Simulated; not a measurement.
# KIr4O8, a composed functional: a self-consistent calculation at fixed positions

Program: an electronic-structure code (development build), plane waves with its own PAW datasets. The cell is strained, with displaced atoms. It was generated, and needn't be a real material.

## Input

Lengths are in Å, energies in eV and positions fractional. Keys for the starting density, mixing and convergence are left out.

```yaml
crystal:
  lattice:
    - [-0.016736, 0.044853, 3.202438]
    - [5.217212, -5.426262, 1.502965]
    - [4.837536, 5.029849, -1.556365]
  atoms:
    - { symbol: K, position: [0.483081, 0.001999, 0.977976] }
    - { symbol: Ir, position: [0.128355, 0.179993, 0.525812] }
    - { symbol: Ir, position: [0.350872, 0.47173, 0.175652] }
    - { symbol: Ir, position: [0.852774, 0.823978, 0.471081] }
    - { symbol: Ir, position: [0.62808, 0.502516, 0.808302] }
    - { symbol: O, position: [0.521074, 0.277289, 0.381754] }
    - { symbol: O, position: [0.840941, 0.607079, 0.303987] }
    - { symbol: O, position: [0.492606, 0.702845, 0.616478] }
    - { symbol: O, position: [0.15952, 0.379766, 0.705223] }
    - { symbol: O, position: [0.816171, 0.047196, 0.641052] }
    - { symbol: O, position: [0.853558, 0.350459, 0.04052] }
    - { symbol: O, position: [0.214512, 0.939482, 0.35069] }
    - { symbol: O, position: [0.173749, 0.647789, 0.941392] }
kpoints:
  mp_grid: { grid: [6, 3, 3], shift: [0.5, 0.0, 0.0] }
magnetization:
  spin_polarized: false
scf:
  occupations: { method: fermi_dirac }
  lower_state_search: "off"
hamiltonian:
  pseudopotentials: { kind: paw }
  xc: { exchange: rpbe, correlation: pbe }
total_charge: -1
basis:
  ecutwfc: 420
```

## Result

- Free energy: -53868.2100 eV per cell, -4143.7085 eV per atom (its zero depends on the PAW datasets)
- Energy extrapolated to zero smearing: -53868.0946 eV per cell
- Valence electrons: 126
- k-points at the start of the run: 27
- Spin: not polarised

Electrons near each atom are the smooth valence density's integral over a sphere (radii in Å: K 1.40, Ir 1.40, O 0.95). The spheres may overlap, only waves up to 11 Å⁻¹ are summed, and the values aren't ionic charges.

| Atom | Electrons |
|---|---|
| K 1 | 7.83 |
| Ir 2 | 16.53 |
| Ir 3 | 16.19 |
| Ir 4 | 16.41 |
| Ir 5 | 16.44 |
| O 6 | 5.70 |
| O 7 | 5.71 |
| O 8 | 5.66 |
| O 9 | 5.84 |
| O 10 | 5.79 |
| O 11 | 5.73 |
| O 12 | 5.72 |
| O 13 | 5.65 |

Long-wave Fourier components of the smooth valence density, as its integral over the cell times exp(-iG·r), in electrons:

| h k l | d, Å | Re | Im |
|---|---|---|---|
| 0 1 0 | 7.540 | -16.6 | -2.80 |
| 0 0 1 | 6.982 | -18.0 | 1.85 |
| 0 1 -1 | 5.237 | -25.9 | -0.76 |
| 0 1 1 | 5.016 | -22.2 | -1.84 |
| 0 2 0 | 3.770 | 11.5 | 3.53 |
| 0 0 2 | 3.491 | 9.88 | 1.64 |
| 0 2 -1 | 3.379 | 17.7 | 0.38 |
| 0 2 1 | 3.259 | 32.8 | 3.59 |
| 0 1 -2 | 3.221 | 36.0 | -1.89 |
| 0 1 2 | 3.117 | 16.1 | 2.64 |
| 1 0 0 | 3.085 | -1.54 | -0.96 |
| 1 0 -1 | 3.058 | -7.03 | -1.97 |
| 1 1 0 | 3.042 | 1.14 | -0.05 |
| 1 1 -1 | 3.039 | -5.69 | -1.34 |

This state isn't known to be the ground state.
